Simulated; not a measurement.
# Ni8Nb, PBE: a self-consistent calculation at fixed positions

Program: an electronic-structure code (development build), plane waves with its own PAW datasets. The cell is a known structure type with other elements put in, then strained and with its atoms displaced. It was generated, and needn't be a real material.

## Input

Lengths are in Å, energies in eV and positions fractional. Keys for the starting density, mixing and convergence are left out.

```yaml
crystal:
  lattice:
    - [-0.00284, 0.010694, 3.449909]
    - [3.710323, -3.693008, 1.710521]
    - [3.712423, 3.692268, -1.716578]
  atoms:
    - { symbol: Ni, position: [0.324706, 0.017413, 0.669526] }
    - { symbol: Ni, position: [0.272029, 0.339597, 0.969646] }
    - { symbol: Ni, position: [0.701849, 0.99213, 0.356254] }
    - { symbol: Ni, position: [0.649822, 0.659972, 0.013725] }
    - { symbol: Nb, position: [0.026234, 0.967232, 0.009573] }
    - { symbol: Ni, position: [0.986737, 0.34091, 0.328139] }
    - { symbol: Ni, position: [0.329434, 0.683044, 0.33841] }
    - { symbol: Ni, position: [0.073833, 0.681144, 0.662082] }
    - { symbol: Ni, position: [0.70506, 0.304046, 0.690237] }
kpoints:
  mp_grid: { grid: [6, 4, 4], shift: [0.5, 0.0, 0.0] }
magnetization:
  spin_polarized: false
scf:
  occupations: { method: fermi_dirac }
  lower_state_search: "off"
hamiltonian:
  pseudopotentials: { kind: paw }
  xc: pbe
basis:
  ecutwfc: 420
```

## Result

- Free energy: -51268.9374 eV per cell, -5696.5486 eV per atom (its zero depends on the PAW datasets)
- Energy extrapolated to zero smearing: -51268.7632 eV per cell
- Valence electrons: 157
- k-points at the start of the run: 48
- Spin: not polarised

Electrons near each atom are the smooth valence density's integral over a sphere (radii in Å: Ni 1.38, Nb 1.40). The spheres may overlap, only waves up to 11 Å⁻¹ are summed, and the values aren't ionic charges.

| Atom | Electrons |
|---|---|
| Ni 1 | 18.49 |
| Ni 2 | 18.31 |
| Ni 3 | 18.35 |
| Ni 4 | 18.47 |
| Nb 5 | 12.12 |
| Ni 6 | 18.05 |
| Ni 7 | 18.40 |
| Ni 8 | 18.26 |
| Ni 9 | 18.37 |

Long-wave Fourier components of the smooth valence density, as the integral over the cell of the density times exp(-iG·r), in electrons:

| h k l | d, Å | Re | Im |
|---|---|---|---|
| 0 1 0 | 5.240 | -2.57 | 1.70 |
| 0 0 1 | 5.239 | -6.24 | 3.33 |
| 0 1 1 | 3.711 | -4.24 | 1.29 |
| 0 1 -1 | 3.698 | -19.5 | -3.31 |
| 1 0 0 | 3.134 | 2.26 | -6.78 |
| 1 0 -1 | 3.130 | -13.9 | 0.45 |
| 1 1 0 | 3.127 | 0.66 | -2.54 |
| 1 1 -1 | 3.119 | -6.12 | -9.23 |
| 0 2 0 | 2.620 | -12.5 | 1.21 |
| 0 0 2 | 2.619 | -7.48 | 5.39 |
| 1 -1 -1 | 2.396 | -0.30 | 4.02 |
| 1 -1 0 | 2.396 | -13.3 | 8.84 |
| 1 0 1 | 2.394 | 1.30 | -2.66 |
| 1 1 1 | 2.393 | -15.3 | -3.88 |

This state isn't known to be the ground state. Spin polarisation was switched off, and a magnetic state may lie much lower.
